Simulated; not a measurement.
# Sb2CaZn2, r2SCAN: a self-consistent calculation at fixed positions

Program: an electronic-structure code (development build), plane waves with its own PAW datasets. The cell is a known structure type with other elements put in, then strained and with its atoms displaced. It was generated, and needn't be a real material.

## Input

Lengths are in Å, energies in eV and positions fractional. Keys for the starting density, mixing and convergence are left out.

```yaml
crystal:
  lattice:
    - [4.407361, -0.007346, 0.000151]
    - [-2.210042, 3.803056, -0.014859]
    - [0.000254, -0.028752, 7.375458]
  atoms:
    - { symbol: Sb, position: [0.301279, 0.686644, 0.290949] }
    - { symbol: Sb, position: [0.631518, 0.297148, 0.661158] }
    - { symbol: Ca, position: [0.09063, 0.118623, 0.964531] }
    - { symbol: Zn, position: [0.341465, 0.680428, 0.626574] }
    - { symbol: Zn, position: [0.661449, 0.407605, 0.395302] }
kpoints:
  mp_grid: { grid: [5, 5, 3], shift: [0.5, 0.0, 0.0] }
magnetization:
  spin_polarized: false
scf:
  occupations: { method: fermi_dirac }
  lower_state_search: "off"
hamiltonian:
  pseudopotentials: { kind: paw }
  xc: r2scan
basis:
  ecutwfc: 500
```

## Result

- Free energy: -21469.9444 eV per cell, -4293.9889 eV per atom (its zero depends on the PAW datasets)
- Energy extrapolated to zero smearing: -21469.9342 eV per cell
- Valence electrons: 64
- k-points at the start of the run: 38
- Spin: not polarised

Electrons near each atom are the smooth valence density's integral over a sphere (radii in Å: Sb 1.40, Ca 1.40, Zn 1.40). The spheres may overlap, only waves up to 11 Å⁻¹ are summed, and the values aren't ionic charges.

| Atom | Electrons |
|---|---|
| Sb 1 | 13.39 |
| Sb 2 | 13.81 |
| Ca 3 | 8.33 |
| Zn 4 | 11.61 |
| Zn 5 | 12.03 |

Long-wave Fourier components of the smooth valence density, as its integral over the cell times exp(-iG·r), in electrons:

| h k l | d, Å | Re | Im |
|---|---|---|---|
| 0 0 1 | 7.375 | -18.8 | 1.41 |
| 1 -1 0 | 3.818 | -12.2 | -2.44 |
| 1 0 0 | 3.807 | -15.2 | -5.78 |
| 0 1 0 | 3.799 | -14.3 | -1.51 |
| 0 0 2 | 3.688 | -5.80 | -1.74 |
| 1 -1 1 | 3.396 | 16.2 | 6.68 |
| 0 1 -1 | 3.388 | 6.54 | -7.25 |
| 1 0 -1 | 3.388 | 20.9 | -3.35 |
| 1 -1 -1 | 3.385 | 11.5 | 4.68 |
| 1 0 1 | 3.377 | 12.1 | -7.57 |
| 0 1 1 | 3.367 | 24.1 | 0.93 |
| 1 -1 2 | 2.658 | 16.5 | 3.91 |
| 0 1 -2 | 2.656 | 3.12 | -6.47 |
| 1 0 -2 | 2.654 | 10.2 | -2.32 |

This state isn't known to be the ground state.
